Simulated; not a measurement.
# S2F2Tb2, PBE: a self-consistent calculation at fixed positions

Program: an electronic-structure code (development build), plane waves with its own PAW datasets. The cell is strained, with displaced atoms. It was generated, and needn't be a real material.

## Input

Lengths are in Å, energies in eV and positions fractional. Keys for the starting density, mixing and convergence are left out.

```yaml
crystal:
  lattice:
    - [3.837403, -0.056335, -0.116243]
    - [-0.056335, 3.617881, -0.026371]
    - [-0.208634, -0.047331, 7.089667]
  atoms:
    - { symbol: S, position: [0.27091, 0.258512, 0.650858] }
    - { symbol: S, position: [0.743781, 0.780358, 0.379249] }
    - { symbol: F, position: [0.687111, 0.290457, 0.018651] }
    - { symbol: F, position: [0.250388, 0.754654, 0.000272] }
    - { symbol: Tb, position: [0.290549, 0.236071, 0.197685] }
    - { symbol: Tb, position: [0.772726, 0.764499, 0.735478] }
kpoints:
  mp_grid: { grid: [5, 5, 3], shift: [0.0, 0.0, 0.0] }
magnetization:
  spin_polarized: false
scf:
  occupations: { method: fermi_dirac }
  lower_state_search: "off"
hamiltonian:
  pseudopotentials: { kind: paw }
  xc: pbe
basis:
  ecutwfc: 420
```

## Result

- Free energy: -23308.0700 eV per cell, -3884.6783 eV per atom (its zero depends on the PAW datasets)
- Energy extrapolated to zero smearing: -23307.2918 eV per cell
- Valence electrons: 64
- k-points at the start of the run: 38
- Spin: not polarised

Electrons near each atom are the smooth valence density's integral over a sphere (radii in Å: S 1.32, F 0.96, Tb 1.40). The spheres may overlap, only waves up to 11 Å⁻¹ are summed, and the values aren't ionic charges.

| Atom | Electrons |
|---|---|
| S 1 | 5.44 |
| S 2 | 5.42 |
| F 3 | 6.76 |
| F 4 | 6.74 |
| Tb 5 | 16.97 |
| Tb 6 | 16.94 |

Long-wave Fourier components of the smooth valence density, as its integral over the cell times exp(-iG·r), in electrons:

| h k l | d, Å | Re | Im |
|---|---|---|---|
| 0 0 1 | 7.080 | 10.4 | 0.69 |
| 1 0 0 | 3.831 | -4.52 | -0.12 |
| 0 1 0 | 3.616 | 1.51 | 0.17 |
| 0 0 2 | 3.540 | -12.4 | -11.6 |
| 1 0 -1 | 3.457 | 15.6 | -11.0 |
| 1 0 1 | 3.288 | -21.4 | -1.21 |
| 0 1 -1 | 3.241 | 18.5 | -4.99 |
| 0 1 1 | 3.201 | -21.1 | -5.47 |
| 1 0 -2 | 2.681 | 6.16 | -3.87 |
| 1 -1 0 | 2.671 | 15.5 | -7.02 |
| 1 1 0 | 2.590 | -14.0 | 5.31 |
| 0 1 -2 | 2.549 | 6.40 | -0.91 |
| 1 0 2 | 2.525 | -7.81 | 0.02 |
| 1 -1 -1 | 2.525 | -6.50 | -6.18 |

This state isn't known to be the ground state.
